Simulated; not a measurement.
# Mg2Sn2Ni4, r2SCAN: a self-consistent calculation at fixed positions

Program: an electronic-structure code (development build), plane waves with its own PAW datasets. The cell is strained, with displaced atoms. It was generated, and needn't be a real material.

## Input

Lengths are in Å, energies in eV and positions fractional. Keys for the starting density, mixing and convergence are left out.

```yaml
crystal:
  lattice:
    - [-2.989769, -0.006519, 2.968134]
    - [3.233767, 0.015805, 3.212133]
    - [0.022324, 6.196281, 0.009285]
  atoms:
    - { symbol: Mg, position: [0.998838, 0.014064, 0.502961] }
    - { symbol: Mg, position: [0.55897, 0.526901, 0.024618] }
    - { symbol: Sn, position: [0.024533, 0.041095, 0.995128] }
    - { symbol: Sn, position: [0.424725, 0.471981, 0.466417] }
    - { symbol: Ni, position: [0.96525, 0.554434, 0.237904] }
    - { symbol: Ni, position: [0.534506, 0.967026, 0.749703] }
    - { symbol: Ni, position: [0.054503, 0.553103, 0.757953] }
    - { symbol: Ni, position: [0.4644, 0.018364, 0.243774] }
kpoints:
  mp_grid: { grid: [4, 4, 3], shift: [0.0, 0.5, 0.5] }
magnetization:
  spin_polarized: false
scf:
  occupations: { method: fermi_dirac }
  lower_state_search: "off"
hamiltonian:
  pseudopotentials: { kind: paw }
  xc: r2scan
basis:
  ecutwfc: 500
```

## Result

- Free energy: -39311.4718 eV per cell, -4913.9340 eV per atom (its zero depends on the PAW datasets)
- Energy extrapolated to zero smearing: -39311.4088 eV per cell
- Valence electrons: 120
- k-points at the start of the run: 24
- Spin: not polarised

Electrons near each atom are the smooth valence density's integral over a sphere (radii in Å: Mg 1.40, Sn 1.40, Ni 1.38). The spheres may overlap, only waves up to 11 Å⁻¹ are summed, and the values aren't ionic charges.

| Atom | Electrons |
|---|---|
| Mg 1 | 9.22 |
| Mg 2 | 9.43 |
| Sn 3 | 12.48 |
| Sn 4 | 12.51 |
| Ni 5 | 17.84 |
| Ni 6 | 17.60 |
| Ni 7 | 17.66 |
| Ni 8 | 17.81 |

Long-wave Fourier components of the smooth valence density, as the integral over the cell of the density times exp(-iG·r), in electrons:

| h k l | d, Å | Re | Im |
|---|---|---|---|
| 0 0 1 | 6.196 | 2.90 | -3.33 |
| 0 1 0 | 4.558 | 1.23 | 8.02 |
| 1 0 0 | 4.213 | 1.04 | -5.25 |
| 0 1 1 | 3.684 | -2.84 | 5.03 |
| 0 1 -1 | 3.659 | 6.61 | -1.58 |
| 1 0 -1 | 3.489 | 2.47 | 2.51 |
| 1 0 1 | 3.479 | 4.98 | 7.92 |
| 1 -1 0 | 3.104 | -20.8 | -3.64 |
| 0 0 2 | 3.098 | -25.2 | -0.39 |
| 1 1 0 | 3.083 | -24.6 | 6.44 |
| 1 -1 -1 | 2.783 | 15.1 | -0.28 |
| 1 -1 1 | 2.768 | -18.4 | -7.90 |
| 1 1 1 | 2.763 | -9.64 | -9.10 |
| 1 1 -1 | 2.757 | 5.70 | -10.9 |

This state isn't known to be the ground state. Spin polarisation was switched off, and a magnetic state may lie much lower.
